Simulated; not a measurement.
# Sn3Mg3La3, r2SCAN: a self-consistent calculation at fixed positions

Program: an electronic-structure code (development build), plane waves with its own PAW datasets. The cell is a known structure type with other elements put in, at an estimated volume. It was generated, and needn't be a real material.

## Input

Lengths are in Å, energies in eV and positions fractional. Keys for the starting density, mixing and convergence are left out.

```yaml
crystal:
  lattice:
    - [7.805829, 0.0, 0.0]
    - [-3.902914, 6.760051, 0.0]
    - [0.0, 0.0, 4.71923]
  atoms:
    - { symbol: Sn, position: [0.3333, 0.6667, 0.5] }
    - { symbol: Sn, position: [0.6667, 0.3333, 0.5] }
    - { symbol: Sn, position: [0.0, 0.0, 0.0] }
    - { symbol: Mg, position: [0.2415, 0.0, 0.5] }
    - { symbol: Mg, position: [0.7585, 0.7585, 0.5] }
    - { symbol: Mg, position: [0.0, 0.2415, 0.5] }
    - { symbol: La, position: [0.57829, 0.0, 0.0] }
    - { symbol: La, position: [0.42171, 0.42171, 0.0] }
    - { symbol: La, position: [0.0, 0.57829, 0.0] }
kpoints:
  mp_grid: { grid: [3, 3, 4], shift: [0.0, 0.0, 0.5] }
magnetization:
  spin_polarized: false
scf:
  occupations: { method: fermi_dirac }
  lower_state_search: "off"
hamiltonian:
  pseudopotentials: { kind: paw }
  xc: r2scan
basis:
  ecutwfc: 500
```

## Result

- Free energy: -42695.0966 eV per cell, -4743.8996 eV per atom (its zero depends on the PAW datasets)
- Energy extrapolated to zero smearing: -42694.9658 eV per cell
- Valence electrons: 105
- k-points at the start of the run: 8
- Spin: not polarised

Electrons near each atom are the smooth valence density's integral over a sphere (radii in Å: Sn 1.40, Mg 1.40, La 1.40). The spheres may overlap, only waves up to 11 Å⁻¹ are summed, and the values aren't ionic charges.

| Atom | Electrons |
|---|---|
| Sn 1 | 12.42 |
| Sn 2 | 12.42 |
| Sn 3 | 12.36 |
| Mg 4 | 8.89 |
| Mg 5 | 8.89 |
| Mg 6 | 8.89 |
| La 7 | 8.20 |
| La 8 | 8.20 |
| La 9 | 8.20 |

Long-wave Fourier components of the smooth valence density, as the integral over the cell of the density times exp(-iG·r), in electrons:

| h k l | d, Å | Re | Im |
|---|---|---|---|
| 1 0 0 | 6.760 | 3.37 | 0.00 |
| 0 1 0 | 6.760 | 3.37 | 0.00 |
| 1 -1 0 | 6.760 | 3.36 | 0.00 |
| 0 0 1 | 4.719 | -15.5 | 0.00 |
| 1 1 0 | 3.903 | 16.1 | -4.54 |
| 2 -1 0 | 3.903 | 16.1 | 4.54 |
| 1 -2 0 | 3.903 | 16.1 | -4.54 |
| 0 1 1 | 3.870 | 6.81 | 0.00 |
| 0 1 -1 | 3.870 | 6.81 | 0.00 |
| 1 0 1 | 3.870 | 6.81 | 0.00 |
| 1 0 -1 | 3.870 | 6.81 | 0.00 |
| 1 -1 1 | 3.870 | 6.82 | 0.00 |
| 1 -1 -1 | 3.870 | 6.82 | 0.00 |
| 2 0 0 | 3.380 | 2.55 | 0.00 |

This state isn't known to be the ground state.
